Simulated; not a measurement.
# Cl4In2Ag2S2, PBE: a self-consistent calculation at fixed positions

Program: an electronic-structure code (development build), plane waves with its own PAW datasets. The cell is a known structure type with other elements put in, at an estimated volume. It was generated, and needn't be a real material.

## Input

Lengths are in Å, energies in eV and positions fractional. Keys for the starting density, mixing and convergence are left out.

```yaml
crystal:
  lattice:
    - [3.914723, 0.0, 0.0]
    - [1.957362, -6.758838, 0.0]
    - [0.0, 0.0, -8.698947]
  atoms:
    - { symbol: Cl, position: [0.34378, 0.31244, 0.43785] }
    - { symbol: Cl, position: [0.65622, 0.68756, 0.93785] }
    - { symbol: Cl, position: [0.65622, 0.68756, 0.56215] }
    - { symbol: Cl, position: [0.34378, 0.31244, 0.06215] }
    - { symbol: In, position: [0.29152, 0.41696, 0.75] }
    - { symbol: In, position: [0.70848, 0.58304, 0.25] }
    - { symbol: Ag, position: [0.0, 0.0, 0.5] }
    - { symbol: Ag, position: [0.0, 0.0, 0.0] }
    - { symbol: S, position: [0.91903, 0.16194, 0.75] }
    - { symbol: S, position: [0.08097, 0.83806, 0.25] }
kpoints:
  mp_grid: { grid: [5, 3, 2], shift: [0.5, 0.0, 0.0] }
magnetization:
  spin_polarized: false
scf:
  occupations: { method: fermi_dirac }
  lower_state_search: "off"
hamiltonian:
  pseudopotentials: { kind: paw }
  xc: pbe
basis:
  ecutwfc: 420
```

## Result

- Free energy: -32504.0303 eV per cell, -3250.4030 eV per atom (its zero depends on the PAW datasets)
- Energy extrapolated to zero smearing: -32503.9909 eV per cell
- Valence electrons: 104
- k-points at the start of the run: 16
- Spin: not polarised

Electrons near each atom are the smooth valence density's integral over a sphere (radii in Å: Cl 1.28, In 1.40, Ag 1.40, S 1.32). The spheres may overlap, only waves up to 11 Å⁻¹ are summed, and the values aren't ionic charges.

| Atom | Electrons |
|---|---|
| Cl 1 | 6.15 |
| Cl 2 | 6.15 |
| Cl 3 | 6.15 |
| Cl 4 | 6.15 |
| In 5 | 11.17 |
| In 6 | 11.17 |
| Ag 7 | 17.99 |
| Ag 8 | 17.99 |
| S 9 | 5.35 |
| S 10 | 5.35 |

Long-wave Fourier components of the smooth valence density, as its integral over the cell times exp(-iG·r), in electrons:

| h k l | d, Å | Re | Im |
|---|---|---|---|
| 0 1 0 | 6.759 | 11.1 | 0.00 |
| 0 1 1 | 5.337 | 10.4 | 0.00 |
| 0 1 -1 | 5.337 | -10.4 | 0.00 |
| 0 0 2 | 4.349 | 18.0 | 0.00 |
| 1 0 0 | 3.760 | 20.5 | 0.00 |
| 1 1 0 | 3.760 | 20.5 | 0.00 |
| 0 1 2 | 3.658 | 35.0 | 0.00 |
| 0 1 -2 | 3.658 | 35.0 | 0.00 |
| 1 0 1 | 3.452 | 7.57 | 0.00 |
| 1 0 -1 | 3.452 | -7.57 | 0.00 |
| 1 1 1 | 3.452 | -7.57 | 0.00 |
| 1 1 -1 | 3.452 | 7.57 | 0.00 |
| 0 2 0 | 3.379 | 21.0 | 0.00 |
| 0 2 1 | 3.150 | -4.53 | 0.00 |

This state isn't known to be the ground state.
